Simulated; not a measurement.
# Li4In4S8, r2SCAN: a self-consistent calculation at fixed positions

Program: an electronic-structure code (development build), plane waves with its own PAW datasets. The cell is a slab in vacuum. It was generated, and needn't be a real material.

## Input

Lengths are in Å, energies in eV and positions fractional. Keys for the starting density, mixing and convergence are left out.

```yaml
crystal:
  lattice:
    - [7.191965, 0.0, 0.0]
    - [-0.054864, -6.404555, 0.0]
    - [0.0, 0.0, 23.70059253]
  atoms:
    - { symbol: Li, position: [0.047066, 0.556409, 0.54331997] }
    - { symbol: Li, position: [0.566574, 0.56272, 0.44681558] }
    - { symbol: Li, position: [0.873712, 0.073752, 0.62968929] }
    - { symbol: Li, position: [0.444793, 0.100111, 0.37146881] }
    - { symbol: In, position: [0.411848, 0.059962, 0.53976504] }
    - { symbol: In, position: [0.911928, 0.037813, 0.44424932] }
    - { symbol: In, position: [0.55785, 0.543568, 0.64135918] }
    - { symbol: In, position: [0.083707, 0.568001, 0.36051863] }
    - { symbol: S, position: [0.568944, 0.156707, 0.441447] }
    - { symbol: S, position: [0.061436, 0.184059, 0.53129311] }
    - { symbol: S, position: [0.394157, 0.642801, 0.3673554] }
    - { symbol: S, position: [0.899055, 0.651535, 0.62560714] }
    - { symbol: S, position: [0.369124, 0.661686, 0.53313802] }
    - { symbol: S, position: [0.908034, 0.658768, 0.45532946] }
    - { symbol: S, position: [0.572149, 0.166567, 0.63184758] }
    - { symbol: S, position: [0.066197, 0.160567, 0.35864082] }
kpoints:
  mp_grid: { grid: [3, 3, 1], shift: [0.5, 0.5, 0.0] }
magnetization:
  spin_polarized: false
scf:
  occupations: { method: methfessel_paxton, width: 0.1512 }
  lower_state_search: "off"
hamiltonian:
  pseudopotentials: { kind: paw }
  xc: r2scan
efield:
  axis: 3
  dipole_correction: true
  amplitude: -0.011
basis:
  ecutwfc: 500
```

## Result

- Free energy: -30524.9457 eV per cell, -1907.8091 eV per atom (its zero depends on the PAW datasets)
- Energy extrapolated to zero smearing: -30524.9490 eV per cell
- Valence electrons: 112
- k-points at the start of the run: 5
- Spin: not polarised

Electrons near each atom are the smooth valence density's integral over a sphere (radii in Å: Li 1.40, In 1.40, S 1.32). The spheres may overlap, only waves up to 11 Å⁻¹ are summed, and the values aren't ionic charges.

| Atom | Electrons |
|---|---|
| Li 1 | 2.96 |
| Li 2 | 2.72 |
| Li 3 | 2.57 |
| Li 4 | 3.04 |
| In 5 | 11.27 |
| In 6 | 11.47 |
| In 7 | 11.26 |
| In 8 | 11.38 |
| S 9 | 5.39 |
| S 10 | 5.29 |
| S 11 | 5.32 |
| S 12 | 5.18 |
| S 13 | 5.17 |
| S 14 | 5.31 |
| S 15 | 5.33 |
| S 16 | 5.26 |

Long-wave Fourier components of the smooth valence density, as its integral over the cell times exp(-iG·r), in electrons:

| h k l | d, Å | Re | Im |
|---|---|---|---|
| 0 0 1 | 23.701 | -89.4 | -3.13 |
| 0 0 2 | 11.850 | 37.5 | 4.66 |
| 0 0 3 | 7.900 | 9.25 | -4.22 |
| 1 0 0 | 7.192 | -0.10 | -1.17 |
| 1 0 1 | 6.882 | -10.8 | -16.1 |
| 1 0 -1 | 6.882 | 10.5 | 18.2 |
| 0 1 0 | 6.405 | -1.58 | -0.63 |
| 0 1 1 | 6.183 | -3.24 | 0.05 |
| 0 1 -1 | 6.183 | -4.51 | 3.56 |
| 1 0 2 | 6.148 | 10.4 | 21.7 |
| 1 0 -2 | 6.148 | -8.93 | -23.9 |
| 0 0 4 | 5.925 | -25.5 | 2.60 |
| 0 1 2 | 5.634 | 14.4 | -1.62 |
| 0 1 -2 | 5.634 | 16.3 | -6.92 |

This state isn't known to be the ground state.
